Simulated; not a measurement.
# Cu2Si2Ho2, PBE: a self-consistent calculation at fixed positions

Program: an electronic-structure code (development build), plane waves with its own PAW datasets. The cell matches entry 1542218 of the Crystallography Open Database, at 1.014 times its volume per atom.

## Input

Lengths are in Å, energies in eV and positions fractional. Keys for the starting density, mixing and convergence are left out.

```yaml
crystal:
  lattice:
    - [4.155556, 0.0, 0.0]
    - [-2.077778, 3.59882, 0.0]
    - [0.0, 0.0, 7.38799]
  atoms:
    - { symbol: Cu, position: [0.3333, 0.6667, 0.25] }
    - { symbol: Cu, position: [0.6666, 0.3333, 0.75] }
    - { symbol: Si, position: [0.3333, 0.6667, 0.75] }
    - { symbol: Si, position: [0.6666, 0.3333, 0.25] }
    - { symbol: Ho, position: [0.0, 0.0, 0.0] }
    - { symbol: Ho, position: [0.0, 0.0, 0.5] }
kpoints:
  mp_grid: { grid: [5, 5, 3], shift: [0.0, 0.0, 0.0] }
magnetization:
  spin_polarized: false
scf:
  occupations: { method: fermi_dirac }
  lower_state_search: "off"
hamiltonian:
  pseudopotentials: { kind: paw }
  xc: pbe
basis:
  ecutwfc: 420
```

## Result

- Free energy: -37159.3240 eV per cell, -6193.2207 eV per atom (its zero depends on the PAW datasets)
- Energy extrapolated to zero smearing: -37158.6409 eV per cell
- Valence electrons: 88
- k-points at the start of the run: 18
- Spin: not polarised

Electrons near each atom are the smooth valence density's integral over a sphere (radii in Å: Cu 1.40, Si 1.40, Ho 1.40). The spheres may overlap, only waves up to 11 Å⁻¹ are summed, and the values aren't ionic charges.

| Atom | Electrons |
|---|---|
| Cu 1 | 18.77 |
| Cu 2 | 18.77 |
| Si 3 | 3.43 |
| Si 4 | 3.43 |
| Ho 5 | 18.99 |
| Ho 6 | 18.99 |

Long-wave Fourier components of the smooth valence density, as its integral over the cell times exp(-iG·r), in electrons:

| h k l | d, Å | Re | Im |
|---|---|---|---|
| 0 0 2 | 3.694 | -4.38 | 0.00 |
| 0 1 0 | 3.599 | 12.9 | 0.00 |
| 1 0 0 | 3.599 | 12.9 | -0.01 |
| 1 -1 0 | 3.599 | 12.9 | -0.01 |
| 0 1 1 | 3.235 | 23.7 | 0.00 |
| 0 1 -1 | 3.235 | -23.7 | 0.00 |
| 1 0 1 | 3.235 | -23.7 | -0.01 |
| 1 0 -1 | 3.235 | 23.7 | 0.01 |
| 1 -1 1 | 3.235 | 23.7 | 0.01 |
| 1 -1 -1 | 3.235 | -23.7 | -0.01 |
| 0 1 2 | 2.578 | 38.3 | 0.00 |
| 0 1 -2 | 2.578 | 38.3 | 0.00 |
| 1 0 2 | 2.578 | 38.3 | 0.00 |
| 1 0 -2 | 2.578 | 38.3 | 0.00 |

This state isn't known to be the ground state.
